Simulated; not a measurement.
# Nb3Ge6, PBE: a self-consistent calculation at fixed positions

Program: an electronic-structure code (development build), plane waves with its own PAW datasets. The cell is a known structure type with other elements put in, then strained and with its atoms displaced. It was generated, and needn't be a real material.

## Input

Lengths are in Å, energies in eV and positions fractional. Keys for the starting density, mixing and convergence are left out.

```yaml
crystal:
  lattice:
    - [2.478021, 4.274595, 0.004649]
    - [-2.49472, 4.284236, -0.017218]
    - [0.030047, -0.009972, 6.871022]
  atoms:
    - { symbol: Nb, position: [0.454859, 0.5453, 0.467357] }
    - { symbol: Nb, position: [0.491917, 0.069488, 0.843918] }
    - { symbol: Nb, position: [0.969934, 0.564903, 0.172619] }
    - { symbol: Ge, position: [0.206959, 0.198755, 0.465915] }
    - { symbol: Ge, position: [0.848525, 0.337108, 0.768148] }
    - { symbol: Ge, position: [0.745257, 0.074794, 0.174008] }
    - { symbol: Ge, position: [0.869688, 0.837001, 0.501773] }
    - { symbol: Ge, position: [0.218662, 0.649726, 0.812393] }
    - { symbol: Ge, position: [0.287462, 0.839065, 0.132846] }
kpoints:
  mp_grid: { grid: [4, 4, 3], shift: [0.5, 0.5, 0.5] }
magnetization:
  spin_polarized: false
scf:
  occupations: { method: fermi_dirac, width: 0.1 }
  lower_state_search: "off"
hamiltonian:
  pseudopotentials: { kind: paw }
  xc: pbe
basis:
  ecutwfc: 420
```

## Result

- Free energy: -39425.7014 eV per cell, -4380.6335 eV per atom (its zero depends on the PAW datasets)
- Energy extrapolated to zero smearing: -39425.6429 eV per cell
- Valence electrons: 123
- k-points at the start of the run: 24
- Spin: not polarised

Electrons near each atom are the smooth valence density's integral over a sphere (radii in Å: Nb 1.40, Ge 1.40). The spheres may overlap, only waves up to 11 Å⁻¹ are summed, and the values aren't ionic charges.

| Atom | Electrons |
|---|---|
| Nb 1 | 11.62 |
| Nb 2 | 11.45 |
| Nb 3 | 11.74 |
| Ge 4 | 13.23 |
| Ge 5 | 13.05 |
| Ge 6 | 13.61 |
| Ge 7 | 13.31 |
| Ge 8 | 13.31 |
| Ge 9 | 13.35 |

Long-wave Fourier components of the smooth valence density, as the integral over the cell of the density times exp(-iG·r), in electrons:

| h k l | d, Å | Re | Im |
|---|---|---|---|
| 0 0 1 | 6.871 | -3.97 | -1.84 |
| 0 1 0 | 4.307 | 4.12 | 5.29 |
| 1 0 0 | 4.292 | 7.62 | -5.61 |
| 1 1 0 | 4.279 | 4.24 | 10.3 |
| 0 1 -1 | 3.664 | -2.87 | 14.4 |
| 1 0 1 | 3.650 | -1.67 | -2.72 |
| 1 1 -1 | 3.637 | 2.77 | -2.89 |
| 0 1 1 | 3.634 | 12.2 | -6.00 |
| 1 0 -1 | 3.630 | -5.30 | 2.63 |
| 1 1 1 | 3.628 | 8.94 | 1.58 |
| 0 0 2 | 3.435 | -4.89 | -1.15 |
| 0 1 -2 | 2.698 | -1.94 | 13.0 |
| 1 0 2 | 2.690 | 4.92 | -15.6 |
| 1 1 -2 | 2.683 | -7.84 | 7.14 |

This state isn't known to be the ground state.
